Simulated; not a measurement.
# O3PrCr, r2SCAN with spin-orbit coupling: a self-consistent calculation at fixed positions

Program: an electronic-structure code (development build), plane waves with its own PAW datasets. The cell is strained, with displaced atoms. It was generated, and needn't be a real material.

## Input

Lengths are in Å, energies in eV and positions fractional. Keys for the starting density, mixing and convergence are left out.

```yaml
crystal:
  lattice:
    - [3.865701, -0.02585, -0.003106]
    - [-0.02585, 3.772445, 8.5e-05]
    - [-0.003106, 8.5e-05, 3.706183]
  atoms:
    - { symbol: O, position: [0.526507, 0.476324, 0.024086] }
    - { symbol: O, position: [0.01666, 0.478799, 0.503235] }
    - { symbol: O, position: [0.48619, 0.01388, 0.514384] }
    - { symbol: Pr, position: [0.070666, 0.988058, 0.000709] }
    - { symbol: Cr, position: [0.479282, 0.504609, 0.526536] }
kpoints:
  mp_grid: { grid: [5, 5, 5], shift: [0.0, 0.5, 0.5] }
magnetization:
  noncollinear: true
  spin_orbit: true
scf:
  occupations: { method: gaussian, width: 0.1533 }
hamiltonian:
  pseudopotentials: { kind: paw_fr }
  xc: r2scan
basis:
  ecutwfc: 500
```

## Result

- Free energy: -12024.7707 eV per cell, -2404.9541 eV per atom (its zero depends on the PAW datasets)
- Energy extrapolated to zero smearing: -12024.7022 eV per cell
- Valence electrons: 45
- k-points at the start of the run: 63
- Spin: spinor wavefunctions, with every site's spin moment under 0.01 μB

Electrons near each atom are the smooth valence density's integral over a sphere (radii in Å: O 0.95, Pr 1.40, Cr 1.40). The spheres may overlap, only waves up to 11 Å⁻¹ are summed, and the values aren't ionic charges.

| Atom | Electrons |
|---|---|
| O 1 | 5.82 |
| O 2 | 5.80 |
| O 3 | 5.83 |
| Pr 4 | 10.40 |
| Cr 5 | 15.24 |

Long-wave Fourier components of the smooth valence density, as its integral over the cell times exp(-iG·r), in electrons:

| h k l | d, Å | Re | Im |
|---|---|---|---|
| 1 0 0 | 3.865 | -8.87 | -4.81 |
| 0 1 0 | 3.772 | -8.21 | -0.99 |
| 0 0 1 | 3.706 | -8.19 | 1.53 |
| 1 -1 0 | 2.718 | 8.52 | -2.07 |
| 1 1 0 | 2.682 | 8.82 | -1.04 |
| 1 0 -1 | 2.677 | 8.23 | 1.67 |
| 1 0 1 | 2.673 | 8.91 | -0.54 |
| 0 1 1 | 2.644 | 8.85 | -0.12 |
| 0 1 -1 | 2.644 | 9.04 | 0.94 |
| 1 -1 -1 | 2.193 | 5.94 | -4.32 |
| 1 -1 1 | 2.191 | 5.27 | -3.68 |
| 1 1 -1 | 2.174 | 6.10 | -2.10 |
| 1 1 1 | 2.171 | 5.81 | -1.50 |
| 2 0 0 | 1.933 | 15.9 | -1.08 |

A later search on this cell and these settings reached a state 568 meV per atom lower, so the state above isn't the ground state. An open f shell has many self-consistent states, and a run often ends in a higher one.
